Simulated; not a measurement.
# F6MnRb2Na, r2SCAN: a self-consistent calculation at fixed positions

Program: an electronic-structure code (development build), plane waves with its own PAW datasets. The cell matches entry 1532271 of the Crystallography Open Database, at 1.041 times its volume per atom.

## Input

Lengths are in Å, energies in eV and positions fractional. Keys for the starting density, mixing and convergence are left out.

```yaml
crystal:
  lattice:
    - [0.0, 5.993994, 0.0]
    - [5.993994, 0.0, 0.0]
    - [2.996997, 2.996997, -4.387827]
  atoms:
    - { symbol: F, position: [0.231, 0.231, 0.538] }
    - { symbol: F, position: [0.769, 0.769, 0.462] }
    - { symbol: Mn, position: [0.0, 0.0, 0.0] }
    - { symbol: Rb, position: [0.75, 0.25, 0.5] }
    - { symbol: Rb, position: [0.25, 0.75, 0.5] }
    - { symbol: F, position: [0.221, 0.221, 0.0] }
    - { symbol: F, position: [0.221, 0.779, 0.0] }
    - { symbol: F, position: [0.779, 0.779, 0.0] }
    - { symbol: F, position: [0.779, 0.221, 0.0] }
    - { symbol: Na, position: [0.5, 0.5, 0.0] }
kpoints:
  mp_grid: { grid: [4, 4, 4], shift: [0.0, 0.0, 0.0] }
magnetization:
  spin_polarized: false
scf:
  occupations: { method: fermi_dirac }
  lower_state_search: "off"
hamiltonian:
  pseudopotentials: { kind: paw }
  xc: r2scan
basis:
  ecutwfc: 500
```

## Result

- Free energy: -16817.5054 eV per cell, -1681.7505 eV per atom (its zero depends on the PAW datasets)
- Energy extrapolated to zero smearing: -16817.3221 eV per cell
- Valence electrons: 84
- k-points at the start of the run: 13
- Spin: not polarised

Electrons near each atom are the smooth valence density's integral over a sphere (radii in Å: F 0.96, Mn 1.40, Rb 1.40, Na 1.40). The spheres may overlap, only waves up to 11 Å⁻¹ are summed, and the values aren't ionic charges.

| Atom | Electrons |
|---|---|
| F 1 | 6.71 |
| F 2 | 6.71 |
| Mn 3 | 15.39 |
| Rb 4 | 7.46 |
| Rb 5 | 7.46 |
| F 6 | 6.75 |
| F 7 | 6.75 |
| F 8 | 6.75 |
| F 9 | 6.75 |
| Na 10 | 8.29 |

Long-wave Fourier components of the smooth valence density, as the integral over the cell of the density times exp(-iG·r), in electrons:

| h k l | d, Å | Re | Im |
|---|---|---|---|
| 0 1 0 | 4.950 | 11.1 | 0.00 |
| 0 1 1 | 4.950 | 11.1 | 0.00 |
| 1 0 0 | 4.950 | 11.1 | 0.00 |
| 1 0 1 | 4.950 | 11.1 | 0.00 |
| 0 0 1 | 4.388 | 20.6 | 0.00 |
| 1 1 1 | 4.238 | 21.2 | 0.00 |
| 1 -1 0 | 4.238 | 21.2 | 0.00 |
| 1 1 0 | 3.049 | 15.4 | 0.00 |
| 1 1 2 | 3.049 | 15.4 | 0.00 |
| 1 -1 1 | 3.049 | 15.4 | 0.00 |
| 1 -1 -1 | 3.049 | 15.4 | 0.00 |
| 0 2 1 | 2.997 | 15.6 | 0.00 |
| 2 0 1 | 2.997 | 15.6 | 0.00 |
| 0 1 2 | 2.629 | 3.21 | 0.00 |

This state isn't known to be the ground state. Spin polarisation was switched off, and a magnetic state may lie much lower.
